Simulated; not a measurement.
# K4S8As4, PBEsol: a self-consistent calculation at fixed positions

Program: an electronic-structure code (development build), plane waves with its own PAW datasets. The cell is a known structure type with other elements put in, then strained and with its atoms displaced. It was generated, and needn't be a real material.

## Input

Lengths are in Å, energies in eV and positions fractional. Keys for the starting density, mixing and convergence are left out.

```yaml
crystal:
  lattice:
    - [6.141793, -0.133259, 0.144301]
    - [-1.619268, 5.709628, -0.086574]
    - [-2.073456, -3.338709, 10.999627]
  atoms:
    - { symbol: K, position: [0.940012, 0.747246, 0.895218] }
    - { symbol: S, position: [0.117473, 0.918736, 0.188255] }
    - { symbol: As, position: [0.313556, 0.345595, 0.976199] }
    - { symbol: As, position: [0.147125, 0.591708, 0.227441] }
    - { symbol: As, position: [0.338935, 0.183341, 0.406944] }
    - { symbol: As, position: [0.165201, 0.400525, 0.652724] }
    - { symbol: S, position: [0.950422, 0.337178, 0.993331] }
    - { symbol: S, position: [0.002968, 0.226504, 0.445448] }
    - { symbol: K, position: [0.550967, 0.004355, 0.733348] }
    - { symbol: S, position: [0.490081, 0.560372, 0.196884] }
    - { symbol: K, position: [0.663768, 0.038628, 0.165362] }
    - { symbol: S, position: [0.071624, 0.087067, 0.725393] }
    - { symbol: S, position: [0.40322, 0.65933, 0.913457] }
    - { symbol: S, position: [0.525542, 0.426907, 0.635743] }
    - { symbol: K, position: [0.811975, 0.688673, 0.46438] }
    - { symbol: S, position: [0.367924, 0.862683, 0.452223] }
kpoints:
  mp_grid: { grid: [3, 4, 2], shift: [0.0, 0.0, 0.0] }
magnetization:
  spin_polarized: false
scf:
  occupations: { method: gaussian, width: 0.1718 }
  lower_state_search: "off"
hamiltonian:
  pseudopotentials: { kind: paw }
  xc: pbesol
basis:
  ecutwfc: 420
```

## Result

- Free energy: -32405.1181 eV per cell, -2025.3199 eV per atom (its zero depends on the PAW datasets)
- Energy extrapolated to zero smearing: -32405.1181 eV per cell
- Valence electrons: 144
- k-points at the start of the run: 14
- Spin: not polarised

Electrons near each atom are the smooth valence density's integral over a sphere (radii in Å: K 1.40, S 1.32, As 1.40). The spheres may overlap, only waves up to 11 Å⁻¹ are summed, and the values aren't ionic charges.

| Atom | Electrons |
|---|---|
| K 1 | 7.87 |
| S 2 | 5.40 |
| As 3 | 14.19 |
| As 4 | 14.16 |
| As 5 | 14.20 |
| As 6 | 14.24 |
| S 7 | 5.32 |
| S 8 | 5.39 |
| K 9 | 7.87 |
| S 10 | 5.35 |
| K 11 | 7.88 |
| S 12 | 5.37 |
| S 13 | 5.44 |
| S 14 | 5.37 |
| K 15 | 7.85 |
| S 16 | 5.39 |

Long-wave Fourier components of the smooth valence density, as the integral over the cell of the density times exp(-iG·r), in electrons:

| h k l | d, Å | Re | Im |
|---|---|---|---|
| 0 0 1 | 11.016 | -2.95 | -4.94 |
| 1 0 0 | 5.707 | 1.88 | -36.6 |
| 1 0 -1 | 5.642 | 5.48 | 1.80 |
| 0 1 -1 | 5.563 | -17.2 | 8.16 |
| 0 0 2 | 5.508 | 0.58 | 0.09 |
| 0 1 0 | 5.411 | -13.6 | -12.5 |
| 1 -1 0 | 4.844 | 10.7 | 11.9 |
| 1 0 1 | 4.638 | -2.31 | 1.84 |
| 0 1 -2 | 4.615 | -2.08 | -21.1 |
| 1 -1 1 | 4.550 | -10.1 | 20.4 |
| 1 0 -2 | 4.536 | -5.65 | 3.06 |
| 0 1 1 | 4.365 | 1.56 | 4.40 |
| 1 -1 -1 | 4.327 | 6.39 | -1.79 |
| 1 -1 2 | 3.767 | 44.3 | 1.10 |

This state isn't known to be the ground state.
